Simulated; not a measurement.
# Ge8Au8Ho, r2SCAN: a self-consistent calculation at fixed positions

Program: an electronic-structure code (development build), plane waves with its own PAW datasets. The system is an isolated atom, molecule or cluster in a periodic box.

## Input

Lengths are in Å, energies in eV and positions fractional. Keys for the starting density, mixing and convergence are left out.

```yaml
crystal:
  lattice:
    - [14.849204, 0.0, 0.0]
    - [0.0, 14.849204, 0.0]
    - [0.0, 0.0, 14.849204]
  atoms:
    - { symbol: Ge, position: [0.358101294, 0.358101294, 0.583317855] }
    - { symbol: Ge, position: [0.358101294, 0.358101294, 0.416682145] }
    - { symbol: Au, position: [0.358101294, 0.5, 0.331340375] }
    - { symbol: Au, position: [0.5, 0.358101294, 0.331340375] }
    - { symbol: Ge, position: [0.641898706, 0.358101294, 0.583317855] }
    - { symbol: Au, position: [0.5, 0.358101294, 0.668659625] }
    - { symbol: Ge, position: [0.641898706, 0.358101294, 0.416682145] }
    - { symbol: Au, position: [0.641898706, 0.5, 0.331340375] }
    - { symbol: Ge, position: [0.358101294, 0.641898706, 0.583317855] }
    - { symbol: Au, position: [0.358101294, 0.5, 0.668659625] }
    - { symbol: Ge, position: [0.358101294, 0.641898706, 0.416682145] }
    - { symbol: Au, position: [0.5, 0.641898706, 0.331340375] }
    - { symbol: Ge, position: [0.641898706, 0.641898706, 0.583317855] }
    - { symbol: Au, position: [0.5, 0.641898706, 0.668659625] }
    - { symbol: Au, position: [0.641898706, 0.5, 0.668659625] }
    - { symbol: Ge, position: [0.641898706, 0.641898706, 0.416682145] }
    - { symbol: Ho, position: [0.5, 0.5, 0.5], spin: 4 }
kpoints:
  mp_grid: { grid: [1, 1, 1], shift: [0.0, 0.0, 0.0] }
magnetization:
  spin_polarized: true
scf:
  occupations: { method: fermi_dirac }
hamiltonian:
  pseudopotentials: { kind: paw }
  xc: r2scan
basis:
  ecutwfc: 500
```

## Result

- Free energy: -151052.3978 eV per cell, -8885.4352 eV per atom (its zero depends on the PAW datasets)
- Energy extrapolated to zero smearing: -151052.2362 eV per cell
- Valence electrons: 285
- k-points at the start of the run: 1 (the crystal's symmetry wasn't imposed)
- Spin: collinear

Electrons near each atom are the smooth valence density's integral over a sphere (radii in Å: Ge 1.40, Au 1.40, Ho 1.40). The spheres may overlap, only waves up to 11 Å⁻¹ are summed, and the values aren't ionic charges. The spin moments are the program's own, from other spheres that don't overlap.

| Atom | Electrons | Spin moment, μB |
|---|---|---|
| Ge 1 | 12.95 | -0.01 |
| Ge 2 | 12.95 | -0.01 |
| Au 3 | 17.91 | 0.00 |
| Au 4 | 17.90 | 0.00 |
| Ge 5 | 12.95 | -0.01 |
| Au 6 | 17.91 | 0.00 |
| Ge 7 | 12.95 | -0.01 |
| Au 8 | 17.91 | 0.00 |
| Ge 9 | 12.95 | -0.01 |
| Au 10 | 17.91 | 0.00 |
| Ge 11 | 12.95 | -0.01 |
| Au 12 | 17.91 | 0.00 |
| Ge 13 | 12.95 | -0.01 |
| Au 14 | 17.90 | 0.00 |
| Au 15 | 17.91 | 0.00 |
| Ge 16 | 12.95 | -0.01 |
| Ho 17 | 18.78 | 3.72 |

Long-wave Fourier components of the smooth valence density, as its integral over the cell times exp(-iG·r), in electrons:

| h k l | d, Å | Re | Im |
|---|---|---|---|
| 0 0 1 | 14.849 | -188 | 0.00 |
| 0 1 0 | 14.849 | -210 | 0.00 |
| 1 0 0 | 14.849 | -210 | 0.00 |
| 0 1 1 | 10.500 | 137 | 0.00 |
| 0 1 -1 | 10.500 | 137 | 0.00 |
| 1 0 1 | 10.500 | 137 | 0.00 |
| 1 0 -1 | 10.500 | 137 | 0.00 |
| 1 1 0 | 10.500 | 154 | 0.00 |
| 1 -1 0 | 10.500 | 154 | 0.00 |
| 1 1 1 | 8.573 | -99.4 | 0.00 |
| 1 1 -1 | 8.573 | -99.4 | 0.00 |
| 1 -1 1 | 8.573 | -99.4 | 0.00 |
| 1 -1 -1 | 8.573 | -99.4 | 0.00 |
| 0 0 2 | 7.425 | -1.58 | 0.00 |

This state isn't known to be the ground state.
